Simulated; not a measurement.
# B4Ho2, a composed functional: a self-consistent calculation at fixed positions

Program: an electronic-structure code (development build), plane waves with its own PAW datasets. The cell is strained, with displaced atoms. It was generated, and needn't be a real material.

## Input

Lengths are in Å, energies in eV and positions fractional. Keys for the starting density, mixing and convergence are left out.

```yaml
crystal:
  lattice:
    - [4.855562, 2.810573, 0.000818]
    - [-1.620103, 2.813313, -0.004483]
    - [0.00308, -0.004238, 3.768327]
  atoms:
    - { symbol: B, position: [0.170708, 0.506515, 0.48646] }
    - { symbol: B, position: [0.659483, 0.00638, 0.499602] }
    - { symbol: B, position: [0.329089, 0.001383, 0.503658] }
    - { symbol: B, position: [0.833424, 0.500391, 0.491208] }
    - { symbol: Ho, position: [0.998134, 0.005663, 0.995767] }
    - { symbol: Ho, position: [0.495973, 0.49539, 0.00593] }
kpoints:
  mp_grid: { grid: [3, 6, 5], shift: [0.0, 0.0, 0.5] }
magnetization:
  spin_polarized: false
scf:
  occupations: { method: fermi_dirac }
  lower_state_search: "off"
hamiltonian:
  pseudopotentials: { kind: paw }
  xc: { exchange: { rpbe: 0.84, b88: 0.16 }, correlation: pbe }
basis:
  ecutwfc: 420
```

## Result

- Free energy: -23293.4369 eV per cell, -3882.2395 eV per atom (its zero depends on the PAW datasets)
- Energy extrapolated to zero smearing: -23292.8612 eV per cell
- Valence electrons: 54
- k-points at the start of the run: 46
- Spin: not polarised

Electrons near each atom are the smooth valence density's integral over a sphere (radii in Å: B 1.15, Ho 1.40). The spheres may overlap, only waves up to 11 Å⁻¹ are summed, and the values aren't ionic charges.

| Atom | Electrons |
|---|---|
| B 1 | 3.04 |
| B 2 | 3.01 |
| B 3 | 3.06 |
| B 4 | 2.98 |
| Ho 5 | 19.25 |
| Ho 6 | 19.26 |

Long-wave Fourier components of the smooth valence density, as the integral over the cell of the density times exp(-iG·r), in electrons:

| h k l | d, Å | Re | Im |
|---|---|---|---|
| 1 0 0 | 5.610 | -0.09 | -0.37 |
| 0 0 1 | 3.768 | 23.6 | -0.40 |
| 0 1 0 | 3.246 | 0.00 | -0.93 |
| 1 0 1 | 3.129 | 0.05 | 0.67 |
| 1 0 -1 | 3.128 | 0.10 | -0.88 |
| 1 1 0 | 2.813 | 23.4 | 0.42 |
| 1 -1 0 | 2.807 | 23.2 | 0.47 |
| 2 0 0 | 2.805 | 23.3 | 0.91 |
| 0 1 -1 | 2.463 | -0.01 | -1.65 |
| 0 1 1 | 2.456 | -0.01 | 0.17 |
| 1 1 -1 | 2.256 | 22.7 | 0.37 |
| 1 -1 1 | 2.254 | 22.9 | 0.46 |
| 1 1 1 | 2.252 | 22.8 | 0.24 |
| 2 0 1 | 2.251 | 22.8 | 0.76 |

This state isn't known to be the ground state. Spin polarisation was switched off, and a magnetic state may lie much lower.
